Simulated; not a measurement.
# Sr2MoMgH6, PBE: a self-consistent calculation at fixed positions

Program: an electronic-structure code (development build), plane waves with its own PAW datasets. The cell is a known structure type with other elements put in, at an estimated volume. It was generated, and needn't be a real material.

## Input

Lengths are in Å, energies in eV and positions fractional. Keys for the starting density, mixing and convergence are left out.

```yaml
crystal:
  lattice:
    - [0.000363, 5.464105, 0.0]
    - [5.464635, 0.0, 0.0]
    - [2.730619, 2.731424, -3.887009]
  atoms:
    - { symbol: Sr, position: [0.2477, 0.7505, 0.5028] }
    - { symbol: Sr, position: [0.7523, 0.2495, 0.4972] }
    - { symbol: Mo, position: [0.0, 0.0, 0.0] }
    - { symbol: Mg, position: [0.5, 0.5, 0.0] }
    - { symbol: H, position: [0.25133, 0.23293, 0.51034] }
    - { symbol: H, position: [0.74867, 0.76707, 0.48966] }
    - { symbol: H, position: [0.20984, 0.26875, 0.009] }
    - { symbol: H, position: [0.79016, 0.73125, 0.991] }
    - { symbol: H, position: [0.27428, 0.78411, 0.98446] }
    - { symbol: H, position: [0.72572, 0.21589, 0.01554] }
kpoints:
  mp_grid: { grid: [4, 4, 5], shift: [0.5, 0.5, 0.0] }
magnetization:
  spin_polarized: false
scf:
  occupations: { method: fermi_dirac }
  lower_state_search: "off"
hamiltonian:
  pseudopotentials: { kind: paw }
  xc: pbe
total_charge: -1
basis:
  ecutwfc: 420
```

## Result

- Free energy: -14055.6274 eV per cell, -1405.5627 eV per atom (its zero depends on the PAW datasets)
- Energy extrapolated to zero smearing: -14055.5910 eV per cell
- Valence electrons: 51
- k-points at the start of the run: 40
- Spin: not polarised

Electrons near each atom are the smooth valence density's integral over a sphere (radii in Å: Sr 1.40, Mo 1.40, Mg 1.40, H 0.66). The spheres may overlap, only waves up to 11 Å⁻¹ are summed, and the values aren't ionic charges.

| Atom | Electrons |
|---|---|
| Sr 1 | 8.20 |
| Sr 2 | 8.20 |
| Mo 3 | 12.97 |
| Mg 4 | 9.25 |
| H 5 | 0.68 |
| H 6 | 0.68 |
| H 7 | 0.69 |
| H 8 | 0.69 |
| H 9 | 0.69 |
| H 10 | 0.69 |

Long-wave Fourier components of the smooth valence density, as its integral over the cell times exp(-iG·r), in electrons:

| h k l | d, Å | Re | Im |
|---|---|---|---|
| 0 1 0 | 4.472 | 2.87 | 0.00 |
| 1 0 0 | 4.471 | 2.83 | 0.00 |
| 1 0 1 | 4.470 | 2.89 | 0.00 |
| 0 1 1 | 4.470 | 2.02 | 0.00 |
| 0 0 1 | 3.887 | 7.23 | 0.00 |
| 1 1 1 | 3.864 | 7.16 | 0.00 |
| 1 -1 0 | 3.864 | 7.10 | 0.00 |
| 1 1 0 | 2.741 | 20.6 | 0.00 |
| 1 -1 1 | 2.741 | 20.7 | 0.00 |
| 1 -1 -1 | 2.740 | 20.6 | 0.00 |
| 1 1 2 | 2.740 | 20.7 | 0.00 |
| 0 2 1 | 2.732 | 20.7 | 0.00 |
| 2 0 1 | 2.732 | 20.8 | 0.00 |
| 0 1 -1 | 2.342 | -0.52 | 0.00 |

This state isn't known to be the ground state.
